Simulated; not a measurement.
# ErSe2Tl, a composed functional: a self-consistent calculation at fixed positions

Program: an electronic-structure code (development build), plane waves with its own PAW datasets. The cell is a known structure type with other elements put in, at an estimated volume. It was generated, and needn't be a real material.

## Input

Lengths are in Å, energies in eV and positions fractional. Keys for the starting density, mixing and convergence are left out.

```yaml
crystal:
  lattice:
    - [2.03202, 3.519561, 0.0]
    - [-2.03202, 3.519561, 0.0]
    - [-2.03202, 1.173184, 7.686782]
  atoms:
    - { symbol: Er, position: [0.0, 0.0, 0.0] }
    - { symbol: Se, position: [0.264, 0.472, 0.792] }
    - { symbol: Se, position: [0.736, 0.528, 0.208] }
    - { symbol: Tl, position: [0.5, 0.0, 0.5] }
kpoints:
  mp_grid: { grid: [5, 5, 3], shift: [0.0, 0.5, 0.5] }
magnetization:
  spin_polarized: false
scf:
  occupations: { method: fermi_dirac, width: 0.0981 }
  lower_state_search: standard
hamiltonian:
  pseudopotentials: { kind: paw }
  xc: { exchange: r2scan, correlation: pbe }
basis:
  ecutwfc: 500
```

## Result

- Free energy: -34512.6186 eV per cell, -8628.1546 eV per atom (its zero depends on the PAW datasets)
- Energy extrapolated to zero smearing: -34512.4387 eV per cell
- Valence electrons: 67
- k-points at the start of the run: 24
- Spin: not polarised

Electrons near each atom are the smooth valence density's integral over a sphere (radii in Å: Er 1.40, Se 1.40, Tl 1.40). The spheres may overlap, only waves up to 11 Å⁻¹ are summed, and the values aren't ionic charges.

| Atom | Electrons |
|---|---|
| Er 1 | 19.85 |
| Se 2 | 15.13 |
| Se 3 | 15.13 |
| Tl 4 | 11.18 |

Long-wave Fourier components of the smooth valence density, as its integral over the cell times exp(-iG·r), in electrons:

| h k l | d, Å | Re | Im |
|---|---|---|---|
| 0 0 1 | 7.687 | 16.5 | 0.00 |
| 0 0 2 | 3.843 | 3.40 | 0.00 |
| 0 1 1 | 3.479 | 5.65 | 0.00 |
| 1 0 0 | 3.479 | 5.65 | 0.00 |
| 1 1 0 | 3.479 | 5.65 | 0.00 |
| 1 0 -1 | 3.366 | 0.12 | 0.00 |
| 0 1 0 | 3.366 | 0.13 | 0.00 |
| 1 1 1 | 3.366 | 0.12 | 0.00 |
| 0 1 2 | 3.004 | 42.0 | 0.00 |
| 1 0 1 | 3.004 | 42.0 | 0.00 |
| 1 1 -1 | 3.004 | 42.0 | 0.00 |
| 1 0 -2 | 2.798 | -1.52 | 0.00 |
| 0 1 -1 | 2.798 | -1.52 | 0.00 |
| 1 1 2 | 2.798 | -1.52 | 0.00 |

This state isn't known to be the ground state.
